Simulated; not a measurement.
# Pb2CoTeO6, PBE: a self-consistent calculation at fixed positions

Program: an electronic-structure code (development build), plane waves with its own PAW datasets. The cell is strained, with displaced atoms. It was generated, and needn't be a real material.

## Input

Lengths are in Å, energies in eV and positions fractional. Keys for the starting density, mixing and convergence are left out.

```yaml
crystal:
  lattice:
    - [-2.977982, 2.867137, 4.177187]
    - [2.636059, -2.858241, 3.929047]
    - [2.995429, 2.875689, -4.170896]
  atoms:
    - { symbol: Pb, position: [0.23749, 0.739972, 0.469166] }
    - { symbol: Pb, position: [0.747444, 0.257958, 0.488235] }
    - { symbol: Co, position: [0.987768, 0.995975, 0.002048] }
    - { symbol: Te, position: [0.507651, 0.494209, 0.018862] }
    - { symbol: O, position: [0.267007, 0.249799, 0.518731] }
    - { symbol: O, position: [0.253489, 0.738985, 0.000942] }
    - { symbol: O, position: [0.723548, 0.723901, 0.451934] }
    - { symbol: O, position: [0.727964, 0.252999, 0.988788] }
    - { symbol: O, position: [0.268905, 0.248847, 0.994436] }
    - { symbol: O, position: [0.740322, 0.732531, 0.993562] }
kpoints:
  mp_grid: { grid: [4, 4, 5], shift: [0.0, 0.5, 0.5] }
magnetization:
  spin_polarized: false
scf:
  occupations: { method: gaussian, width: 0.0476 }
  lower_state_search: "off"
hamiltonian:
  pseudopotentials: { kind: paw }
  xc: pbe
basis:
  ecutwfc: 420
```

## Result

- Free energy: -39316.1113 eV per cell, -3931.6111 eV per atom (its zero depends on the PAW datasets)
- Energy extrapolated to zero smearing: -39316.1092 eV per cell
- Valence electrons: 97
- k-points at the start of the run: 40
- Spin: not polarised

Electrons near each atom are the smooth valence density's integral over a sphere (radii in Å: Pb 1.40, Co 1.39, Te 1.40, O 0.95). The spheres may overlap, only waves up to 11 Å⁻¹ are summed, and the values aren't ionic charges.

| Atom | Electrons |
|---|---|
| Pb 1 | 11.75 |
| Pb 2 | 11.74 |
| Co 3 | 16.46 |
| Te 4 | 15.68 |
| O 5 | 5.64 |
| O 6 | 5.66 |
| O 7 | 5.85 |
| O 8 | 5.77 |
| O 9 | 5.74 |
| O 10 | 5.66 |

Long-wave Fourier components of the smooth valence density, as its integral over the cell times exp(-iG·r), in electrons:

| h k l | d, Å | Re | Im |
|---|---|---|---|
| 1 0 -1 | 4.808 | 0.84 | 0.54 |
| 1 0 0 | 4.687 | -0.16 | 1.62 |
| 0 1 -1 | 4.676 | -0.20 | -1.23 |
| 0 1 0 | 4.439 | -0.37 | -0.19 |
| 1 1 -1 | 4.042 | 16.7 | 5.14 |
| 0 0 1 | 4.028 | 17.0 | -4.23 |
| 1 -1 0 | 4.003 | 16.6 | -2.77 |
| 1 1 -2 | 2.941 | 26.6 | 1.75 |
| 2 0 -1 | 2.937 | 27.0 | 1.50 |
| 1 -1 1 | 2.871 | 26.5 | -0.21 |
| 1 -1 -1 | 2.808 | 25.9 | -0.05 |
| 1 1 0 | 2.772 | 25.8 | 1.39 |
| 0 2 -1 | 2.759 | 25.4 | 0.57 |
| 2 1 -2 | 2.514 | 4.35 | 0.78 |

This state isn't known to be the ground state.
